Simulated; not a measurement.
# RhZr, r2SCAN: a self-consistent calculation at fixed positions

Program: an electronic-structure code (development build), plane waves with its own PAW datasets. The cell is a known structure type with other elements put in, at an estimated volume. It was generated, and needn't be a real material.

## Input

Lengths are in Å, energies in eV and positions fractional. Keys for the starting density, mixing and convergence are left out.

```yaml
crystal:
  lattice:
    - [3.225708, 0.0, 0.0]
    - [0.0, 3.225708, 0.0]
    - [0.0, 0.0, 3.225708]
  atoms:
    - { symbol: Rh, position: [0.5, 0.5, 0.5] }
    - { symbol: Zr, position: [0.0, 0.0, 0.0] }
kpoints:
  mp_grid: { grid: [6, 6, 6], shift: [0.5, 0.5, 0.5] }
magnetization:
  spin_polarized: false
scf:
  occupations: { method: gaussian, width: 0.1022 }
  lower_state_search: "off"
hamiltonian:
  pseudopotentials: { kind: paw }
  xc: r2scan
basis:
  ecutwfc: 500
```

## Result

- Free energy: -10611.8144 eV per cell, -5305.9072 eV per atom (its zero depends on the PAW datasets)
- Energy extrapolated to zero smearing: -10611.8041 eV per cell
- Valence electrons: 29
- k-points at the start of the run: 10
- Spin: not polarised

Electrons near each atom are the smooth valence density's integral over a sphere (radii in Å: Rh 1.40, Zr 1.40). The spheres may overlap, only waves up to 11 Å⁻¹ are summed, and the values aren't ionic charges.

| Atom | Electrons |
|---|---|
| Rh 1 | 16.49 |
| Zr 2 | 10.17 |

Long-wave Fourier components of the smooth valence density, as its integral over the cell times exp(-iG·r), in electrons:

| h k l | d, Å | Re | Im |
|---|---|---|---|
| 0 0 1 | 3.226 | -5.00 | 0.00 |
| 0 1 0 | 3.226 | -5.00 | 0.00 |
| 1 0 0 | 3.226 | -5.00 | 0.00 |
| 0 1 1 | 2.281 | 12.0 | 0.00 |
| 0 1 -1 | 2.281 | 12.0 | 0.00 |
| 1 0 1 | 2.281 | 12.0 | 0.00 |
| 1 0 -1 | 2.281 | 12.0 | 0.00 |
| 1 1 0 | 2.281 | 12.0 | 0.00 |
| 1 -1 0 | 2.281 | 12.0 | 0.00 |
| 1 1 1 | 1.862 | -3.11 | 0.00 |
| 1 1 -1 | 1.862 | -3.11 | 0.00 |
| 1 -1 1 | 1.862 | -3.11 | 0.00 |
| 1 -1 -1 | 1.862 | -3.11 | 0.00 |
| 0 0 2 | 1.613 | 6.26 | 0.00 |

This state isn't known to be the ground state.
